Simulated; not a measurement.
# Si4Tl4Sn4, r2SCAN: a self-consistent calculation at fixed positions

Program: an electronic-structure code (development build), plane waves with its own PAW datasets. The cell is a known structure type with other elements put in, then strained and with its atoms displaced. It was generated, and needn't be a real material.

## Input

Lengths are in Å, energies in eV and positions fractional. Keys for the starting density, mixing and convergence are left out.

```yaml
crystal:
  lattice:
    - [7.297376, -0.182556, 0.21008]
    - [-0.10803, 4.556152, 0.036031]
    - [0.238395, 0.069094, 8.475546]
  atoms:
    - { symbol: Si, position: [0.71844, 0.240906, 0.33404] }
    - { symbol: Si, position: [0.815153, 0.748389, 0.851764] }
    - { symbol: Si, position: [0.19366, 0.199553, 0.121038] }
    - { symbol: Si, position: [0.323711, 0.727154, 0.625418] }
    - { symbol: Tl, position: [0.940349, 0.255124, 0.688972] }
    - { symbol: Tl, position: [0.536281, 0.793498, 0.189766] }
    - { symbol: Tl, position: [0.50008, 0.298774, 0.844261] }
    - { symbol: Tl, position: [0.039788, 0.745926, 0.376362] }
    - { symbol: Sn, position: [0.328377, 0.263626, 0.475156] }
    - { symbol: Sn, position: [0.147785, 0.805962, 0.956613] }
    - { symbol: Sn, position: [0.851205, 0.193283, 0.102735] }
    - { symbol: Sn, position: [0.613783, 0.759404, 0.566036] }
kpoints:
  mp_grid: { grid: [3, 4, 2], shift: [0.0, 0.0, 0.0] }
magnetization:
  spin_polarized: false
scf:
  occupations: { method: methfessel_paxton, width: 0.1621 }
  lower_state_search: "off"
hamiltonian:
  pseudopotentials: { kind: paw }
  xc: r2scan
basis:
  ecutwfc: 500
```

## Result

- Free energy: -72535.6189 eV per cell, -6044.6349 eV per atom (its zero depends on the PAW datasets)
- Energy extrapolated to zero smearing: -72535.6194 eV per cell
- Valence electrons: 124
- k-points at the start of the run: 14
- Spin: not polarised

Electrons near each atom are the smooth valence density's integral over a sphere (radii in Å: Si 1.40, Tl 1.40, Sn 1.40). The spheres may overlap, only waves up to 11 Å⁻¹ are summed, and the values aren't ionic charges.

| Atom | Electrons |
|---|---|
| Si 1 | 3.49 |
| Si 2 | 3.16 |
| Si 3 | 3.35 |
| Si 4 | 3.70 |
| Tl 5 | 11.32 |
| Tl 6 | 11.34 |
| Tl 7 | 11.29 |
| Tl 8 | 11.28 |
| Sn 9 | 12.30 |
| Sn 10 | 12.39 |
| Sn 11 | 12.61 |
| Sn 12 | 12.51 |

Long-wave Fourier components of the smooth valence density, as its integral over the cell times exp(-iG·r), in electrons:

| h k l | d, Å | Re | Im |
|---|---|---|---|
| 0 0 1 | 8.464 | -3.29 | 0.25 |
| 1 0 0 | 7.282 | -0.95 | 1.41 |
| 1 0 1 | 5.684 | 8.11 | 0.56 |
| 1 0 -1 | 5.370 | 6.85 | 5.28 |
| 0 1 0 | 4.551 | 6.75 | 0.26 |
| 0 0 2 | 4.232 | 10.3 | -4.36 |
| 0 1 1 | 4.039 | 16.4 | -9.10 |
| 0 1 -1 | 3.979 | -3.02 | 3.13 |
| 1 -1 0 | 3.948 | 0.87 | 4.12 |
| 1 1 0 | 3.777 | 7.37 | -1.18 |
| 1 0 2 | 3.754 | 18.9 | -10.8 |
| 2 0 0 | 3.641 | 14.7 | -2.60 |
| 1 -1 1 | 3.599 | -10.3 | 0.24 |
| 1 0 -2 | 3.571 | -16.7 | -15.3 |

This state isn't known to be the ground state.
